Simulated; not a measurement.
# Ir4Sb12, r2SCAN: a self-consistent calculation at fixed positions

Program: an electronic-structure code (development build), plane waves with its own PAW datasets. The cell is disordered. It was generated, and needn't be a real material.

## Input

Lengths are in Å, energies in eV and positions fractional. Keys for the starting density, mixing and convergence are left out.

```yaml
crystal:
  lattice:
    - [7.330273, -1.46802, -2.800054]
    - [0.417566, 6.51897, -0.424517]
    - [-0.047934, 3.532217, 8.239232]
  atoms:
    - { symbol: Ir, position: [0.489326, 0.671758, 0.654115] }
    - { symbol: Ir, position: [0.608244, 0.137508, 0.486011] }
    - { symbol: Ir, position: [0.628977, 0.555434, 0.078565] }
    - { symbol: Ir, position: [0.315138, 0.396832, 0.171323] }
    - { symbol: Sb, position: [0.936904, 0.237095, 0.285478] }
    - { symbol: Sb, position: [0.103812, 0.697639, 0.627143] }
    - { symbol: Sb, position: [0.736185, 0.301096, 0.911683] }
    - { symbol: Sb, position: [0.350976, 0.315559, 0.86765] }
    - { symbol: Sb, position: [0.588975, 0.006591, 0.194534] }
    - { symbol: Sb, position: [0.089, 0.103337, 0.011908] }
    - { symbol: Sb, position: [0.77518, 0.890495, 0.854748] }
    - { symbol: Sb, position: [0.007164, 0.13859, 0.652707] }
    - { symbol: Sb, position: [0.303251, 0.295299, 0.529071] }
    - { symbol: Sb, position: [0.929019, 0.805206, 0.24792] }
    - { symbol: Sb, position: [0.302866, 0.842021, 0.932108] }
    - { symbol: Sb, position: [0.305916, 0.746098, 0.293907] }
kpoints:
  mp_grid: { grid: [3, 3, 3], shift: [0.5, 0.0, 0.5] }
magnetization:
  spin_polarized: false
scf:
  occupations: { method: fermi_dirac }
  lower_state_search: "off"
hamiltonian:
  pseudopotentials: { kind: paw }
  xc: r2scan
basis:
  ecutwfc: 500
```

## Result

- Free energy: -125772.0065 eV per cell, -7860.7504 eV per atom (its zero depends on the PAW datasets)
- Energy extrapolated to zero smearing: -125771.8249 eV per cell
- Valence electrons: 248
- k-points at the start of the run: 14
- Spin: not polarised

Electrons near each atom are the smooth valence density's integral over a sphere (radii in Å: Ir 1.40, Sb 1.40). The spheres may overlap, only waves up to 11 Å⁻¹ are summed, and the values aren't ionic charges.

| Atom | Electrons |
|---|---|
| Ir 1 | 15.68 |
| Ir 2 | 15.61 |
| Ir 3 | 15.73 |
| Ir 4 | 15.71 |
| Sb 5 | 13.08 |
| Sb 6 | 13.03 |
| Sb 7 | 13.10 |
| Sb 8 | 13.20 |
| Sb 9 | 13.10 |
| Sb 10 | 13.27 |
| Sb 11 | 13.09 |
| Sb 12 | 13.14 |
| Sb 13 | 13.04 |
| Sb 14 | 13.14 |
| Sb 15 | 13.14 |
| Sb 16 | 13.13 |

Long-wave Fourier components of the smooth valence density, as the integral over the cell of the density times exp(-iG·r), in electrons:

| h k l | d, Å | Re | Im |
|---|---|---|---|
| 0 0 1 | 7.785 | 19.1 | -6.41 |
| 1 0 0 | 7.313 | -16.1 | -14.2 |
| 1 0 -1 | 6.820 | -8.82 | 10.5 |
| 0 1 0 | 6.170 | 13.3 | -13.3 |
| 0 1 1 | 5.827 | -2.44 | 1.84 |
| 1 -1 -1 | 5.268 | 21.7 | -22.3 |
| 1 1 0 | 4.801 | 27.2 | 12.9 |
| 1 -1 0 | 4.634 | 19.3 | 23.5 |
| 1 0 1 | 4.522 | -1.22 | 9.32 |
| 0 1 -1 | 4.222 | -1.03 | 0.73 |
| 1 0 -2 | 4.178 | -4.55 | -5.77 |
| 1 -1 -2 | 4.134 | -9.63 | -1.13 |
| 1 1 -1 | 4.100 | -0.35 | -28.5 |
| 1 1 1 | 4.074 | 14.3 | -15.5 |

This state isn't known to be the ground state.
